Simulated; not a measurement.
# Zr6Ga4, a composed functional: a self-consistent calculation at fixed positions

Program: an electronic-structure code (development build), plane waves with its own PAW datasets. The cell is a slab in vacuum. It was generated, and needn't be a real material.

## Input

Lengths are in Å, energies in eV and positions fractional. Keys for the starting density, mixing and convergence are left out.

```yaml
crystal:
  lattice:
    - [7.180688, 0.0, 0.0]
    - [-0.229266, -8.415873, 0.0]
    - [0.0, 0.0, 10.672102]
  atoms:
    - { symbol: Zr, position: [0.044138, 0.938739, 0.061288] }
    - { symbol: Zr, position: [0.52008, 0.359838, 0.232358] }
    - { symbol: Zr, position: [0.150984, 0.592974, 0.134089] }
    - { symbol: Zr, position: [0.293172, 0.978452, 0.293683] }
    - { symbol: Zr, position: [0.840919, 0.329084, 0.023121] }
    - { symbol: Zr, position: [0.689438, 0.726007, 0.182346] }
    - { symbol: Ga, position: [0.387486, 0.865586, 0.031949] }
    - { symbol: Ga, position: [0.148521, 0.271321, 0.197562] }
    - { symbol: Ga, position: [0.60424, 0.051001, 0.119865] }
    - { symbol: Ga, position: [0.863804, 0.458502, 0.270293] }
kpoints:
  mp_grid: { grid: [3, 2, 1], shift: [0.5, 0.0, 0.0] }
magnetization:
  spin_polarized: false
scf:
  occupations: { method: fermi_dirac }
  lower_state_search: "off"
hamiltonian:
  pseudopotentials: { kind: paw }
  xc:
    exchange: { pbe: { weight: 1.0, kappa: 0.684, mu: 0.228 } }
    correlation: pbe
basis:
  ecutwfc: 420
```

## Result

- Free energy: -40248.9337 eV per cell, -4024.8934 eV per atom (its zero depends on the PAW datasets)
- Energy extrapolated to zero smearing: -40248.6509 eV per cell
- Valence electrons: 124
- k-points at the start of the run: 4
- Spin: not polarised

Electrons near each atom are the smooth valence density's integral over a sphere (radii in Å: Zr 1.40, Ga 1.40). The spheres may overlap, only waves up to 11 Å⁻¹ are summed, and the values aren't ionic charges.

| Atom | Electrons |
|---|---|
| Zr 1 | 9.94 |
| Zr 2 | 9.91 |
| Zr 3 | 9.86 |
| Zr 4 | 9.85 |
| Zr 5 | 9.85 |
| Zr 6 | 9.79 |
| Ga 7 | 12.11 |
| Ga 8 | 12.06 |
| Ga 9 | 12.05 |
| Ga 10 | 12.15 |

Long-wave Fourier components of the smooth valence density, as its integral over the cell times exp(-iG·r), in electrons:

| h k l | d, Å | Re | Im |
|---|---|---|---|
| 0 0 1 | 10.672 | 55.8 | -82.0 |
| 0 1 0 | 8.416 | 4.24 | -5.62 |
| 1 0 0 | 7.178 | 1.02 | -2.68 |
| 0 1 1 | 6.608 | 3.16 | 9.25 |
| 0 1 -1 | 6.608 | 19.6 | -1.29 |
| 1 0 1 | 5.956 | -0.52 | 0.61 |
| 1 0 -1 | 5.956 | 3.29 | -0.46 |
| 1 -1 0 | 5.536 | -23.8 | -9.23 |
| 1 1 0 | 5.389 | -11.0 | -23.0 |
| 0 0 2 | 5.336 | -17.7 | -43.2 |
| 1 -1 1 | 4.914 | -26.6 | 13.9 |
| 1 -1 -1 | 4.914 | -8.21 | 0.29 |
| 1 1 1 | 4.811 | -9.03 | 11.7 |
| 1 1 -1 | 4.811 | 14.3 | -20.6 |

This state isn't known to be the ground state.
